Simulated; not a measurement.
# Fe2O2Cl2, a composed functional: a self-consistent calculation at fixed positions

Program: an electronic-structure code (development build), plane waves with its own PAW datasets. The cell is strained, with displaced atoms. It was generated, and needn't be a real material.

## Input

Lengths are in Å, energies in eV and positions fractional. Keys for the starting density, mixing and convergence are left out.

```yaml
crystal:
  lattice:
    - [3.950304, -0.093506, 0.031753]
    - [-0.198233, 8.179139, 0.181977]
    - [0.027943, 0.075538, 3.21118]
  atoms:
    - { symbol: Fe, position: [0.979134, 0.102429, 0.468838], spin: 4.0 }
    - { symbol: Fe, position: [0.48958, 0.897558, 0.011037], spin: 4.0 }
    - { symbol: O, position: [0.993707, 0.921234, 0.018023] }
    - { symbol: O, position: [0.501995, 0.079349, 0.52642] }
    - { symbol: Cl, position: [0.999607, 0.299388, 0.017519] }
    - { symbol: Cl, position: [0.50175, 0.707481, 0.513595] }
kpoints:
  mp_grid: { grid: [5, 3, 6], shift: [0, 0, 0] }
magnetization:
  spin_polarized: true
scf:
  occupations: { method: fermi_dirac }
hamiltonian:
  pseudopotentials: { kind: paw }
  xc:
    exchange: pbe
    correlation: pbe
    exx: { coeff: 0.243, omega: 0.269 }
basis:
  ecutwfc: 420
```

## Result

- Free energy: -12255.1630 eV per cell, -2042.5272 eV per atom (its zero depends on the PAW datasets)
- Energy extrapolated to zero smearing: -12255.1630 eV per cell
- Valence electrons: 58
- k-points at the start of the run: 46
- Spin: collinear
- Total spin moment of the cell: about 10.0 μB

Electrons near each atom are the smooth valence density's integral over a sphere (radii in Å: Fe 1.40, O 0.95, Cl 1.28). The spheres may overlap, only waves up to 11 Å⁻¹ are summed, and the values aren't ionic charges. The spin moments are the program's own, from other spheres that don't overlap.

| Atom | Electrons | Spin moment, μB |
|---|---|---|
| Fe 1 | 15.69 | 3.85 |
| Fe 2 | 15.65 | 3.95 |
| O 3 | 5.72 | 0.44 |
| O 4 | 5.73 | 0.43 |
| Cl 5 | 6.35 | 0.20 |
| Cl 6 | 6.36 | 0.20 |

Long-wave Fourier components of the smooth valence density, as its integral over the cell times exp(-iG·r), in electrons:

| h k l | d, Å | Re | Im |
|---|---|---|---|
| 0 1 0 | 8.165 | 30.5 | 0.05 |
| 0 2 0 | 4.083 | 4.63 | 0.34 |
| 1 0 0 | 3.946 | -0.08 | 1.18 |
| 1 -1 0 | 3.623 | -1.57 | 19.0 |
| 1 1 0 | 3.487 | 1.09 | -16.8 |
| 0 0 1 | 3.208 | 0.20 | -2.94 |
| 0 1 1 | 3.034 | -0.90 | 8.58 |
| 0 1 -1 | 2.940 | 0.95 | 12.8 |
| 1 -2 0 | 2.909 | -1.82 | 10.3 |
| 1 2 0 | 2.771 | 2.08 | -9.66 |
| 0 3 0 | 2.722 | -2.29 | -0.29 |
| 0 2 1 | 2.581 | 0.22 | 28.4 |
| 1 0 1 | 2.512 | -6.47 | -4.74 |
| 0 2 -1 | 2.468 | 0.23 | 28.3 |

This state isn't known to be the ground state.
